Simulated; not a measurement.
# Te4Au2Cl2, BLYP: a self-consistent calculation at fixed positions

Program: an electronic-structure code (development build), plane waves with its own PAW datasets. The cell is a known structure type with other elements put in, at an estimated volume, with no exact symmetry. It was generated, and needn't be a real material.

## Input

Lengths are in Å, energies in eV and positions fractional. Keys for the starting density, mixing and convergence are left out.

```yaml
crystal:
  lattice:
    - [3.90734812, 0.00405122, 0.03335219]
    - [1.9476942, -5.8259433, 0.02981642]
    - [-0.07278624, 0.01942815, -8.69901771]
  atoms:
    - { symbol: Te, position: [0.688323, 0.759675, 0.943596] }
    - { symbol: Te, position: [0.410902, 0.209287, 0.445231] }
    - { symbol: Te, position: [0.391003, 0.199155, 0.053543] }
    - { symbol: Te, position: [0.539654, 0.800875, 0.574712] }
    - { symbol: Au, position: [0.050363, 0.819386, 0.737668] }
    - { symbol: Au, position: [0.893607, 0.185953, 0.242128] }
    - { symbol: Cl, position: [0.829111, 0.347867, 0.800045] }
    - { symbol: Cl, position: [0.214876, 0.651588, 0.276298] }
kpoints:
  mp_grid: { grid: [5, 3, 2], shift: [0.0, 0.0, 0.5] }
magnetization:
  spin_polarized: false
scf:
  occupations: { method: fermi_dirac }
  lower_state_search: "off"
hamiltonian:
  pseudopotentials: { kind: paw }
  xc: blyp
basis:
  ecutwfc: 420
```

## Result

- Free energy: -56508.4352 eV per cell, -7063.5544 eV per atom (its zero depends on the PAW datasets)
- Energy extrapolated to zero smearing: -56508.4209 eV per cell
- Valence electrons: 116
- k-points at the start of the run: 15
- Spin: not polarised

Electrons near each atom are the smooth valence density's integral over a sphere (radii in Å: Te 1.40, Au 1.40, Cl 1.28). The spheres may overlap, only waves up to 11 Å⁻¹ are summed, and the values aren't ionic charges.

| Atom | Electrons |
|---|---|
| Te 1 | 14.23 |
| Te 2 | 14.20 |
| Te 3 | 14.23 |
| Te 4 | 14.43 |
| Au 5 | 18.33 |
| Au 6 | 18.10 |
| Cl 7 | 6.23 |
| Cl 8 | 6.19 |

Long-wave Fourier components of the smooth valence density, as its integral over the cell times exp(-iG·r), in electrons:

| h k l | d, Å | Re | Im |
|---|---|---|---|
| 0 0 1 | 8.698 | 1.15 | 1.63 |
| 0 1 0 | 5.828 | 19.3 | 0.18 |
| 0 1 -1 | 4.852 | 34.8 | -2.86 |
| 0 1 1 | 4.832 | -40.1 | -2.31 |
| 0 0 2 | 4.349 | -3.65 | -0.86 |
| 1 0 0 | 3.707 | -5.71 | 3.86 |
| 1 1 0 | 3.702 | -7.17 | 3.39 |
| 0 1 -2 | 3.493 | -2.22 | 4.18 |
| 0 1 2 | 3.478 | 3.76 | -8.21 |
| 1 0 -1 | 3.428 | 9.83 | 5.39 |
| 1 1 -1 | 3.428 | -5.57 | 4.58 |
| 1 0 1 | 3.392 | 2.08 | 10.9 |
| 1 1 1 | 3.385 | -5.06 | -3.46 |
| 0 2 0 | 2.914 | -49.2 | -2.85 |

This state isn't known to be the ground state.
